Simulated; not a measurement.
# K2MoBr6Na, PBE: a self-consistent calculation at fixed positions

Program: an electronic-structure code (development build), plane waves with its own PAW datasets. The cell is a known structure type with other elements put in, then strained and with its atoms displaced. It was generated, and needn't be a real material.

## Input

Lengths are in Å, energies in eV and positions fractional. Keys for the starting density, mixing and convergence are left out.

```yaml
crystal:
  lattice:
    - [-0.149064, 5.306399, 5.118357]
    - [4.907538, -0.190227, 5.159519]
    - [4.860663, 5.300686, -0.143351]
  atoms:
    - { symbol: K, position: [0.760785, 0.730296, 0.763265] }
    - { symbol: K, position: [0.27071, 0.245904, 0.240542] }
    - { symbol: Mo, position: [0.482397, 0.534097, 0.471547] }
    - { symbol: Br, position: [0.273498, 0.718068, 0.7577] }
    - { symbol: Br, position: [0.727001, 0.277109, 0.722103] }
    - { symbol: Br, position: [0.738837, 0.262469, 0.27893] }
    - { symbol: Br, position: [0.274441, 0.732765, 0.25833] }
    - { symbol: Br, position: [0.731212, 0.748141, 0.259868] }
    - { symbol: Br, position: [0.239116, 0.285953, 0.756198] }
    - { symbol: Na, position: [0.010892, 0.987946, 0.024287] }
kpoints:
  mp_grid: { grid: [3, 3, 3], shift: [0.0, 0.0, 0.0] }
magnetization:
  spin_polarized: false
scf:
  occupations: { method: fermi_dirac }
  lower_state_search: "off"
hamiltonian:
  pseudopotentials: { kind: paw }
  xc: pbe
basis:
  ecutwfc: 420
```

## Result

- Free energy: -26226.3924 eV per cell, -2622.6392 eV per atom (its zero depends on the PAW datasets)
- Energy extrapolated to zero smearing: -26226.2435 eV per cell
- Valence electrons: 83
- k-points at the start of the run: 14
- Spin: not polarised

Electrons near each atom are the smooth valence density's integral over a sphere (radii in Å: K 1.40, Mo 1.40, Br 1.40, Na 1.40). The spheres may overlap, only waves up to 11 Å⁻¹ are summed, and the values aren't ionic charges.

| Atom | Electrons |
|---|---|
| K 1 | 7.79 |
| K 2 | 7.79 |
| Mo 3 | 13.05 |
| Br 4 | 6.27 |
| Br 5 | 6.13 |
| Br 6 | 6.28 |
| Br 7 | 6.33 |
| Br 8 | 6.23 |
| Br 9 | 6.17 |
| Na 10 | 8.42 |

Long-wave Fourier components of the smooth valence density, as its integral over the cell times exp(-iG·r), in electrons:

| h k l | d, Å | Re | Im |
|---|---|---|---|
| 0 1 0 | 6.080 | -8.74 | 3.03 |
| 1 0 0 | 6.030 | -7.33 | -1.71 |
| 0 0 1 | 6.011 | -4.72 | -3.17 |
| 1 1 1 | 5.797 | -7.45 | -1.81 |
| 1 0 1 | 5.393 | 15.4 | 1.34 |
| 1 1 0 | 5.207 | 15.5 | -0.77 |
| 0 1 1 | 4.955 | 15.2 | -2.60 |
| 0 1 -1 | 3.814 | 19.6 | 1.64 |
| 1 -1 0 | 3.721 | 19.9 | 2.02 |
| 2 1 1 | 3.682 | 20.0 | -2.80 |
| 1 0 -1 | 3.628 | 20.1 | -3.24 |
| 1 1 2 | 3.581 | 19.7 | -0.29 |
| 1 2 1 | 3.553 | 20.3 | 0.14 |
| 1 -1 1 | 3.277 | 0.92 | -5.95 |

This state isn't known to be the ground state.
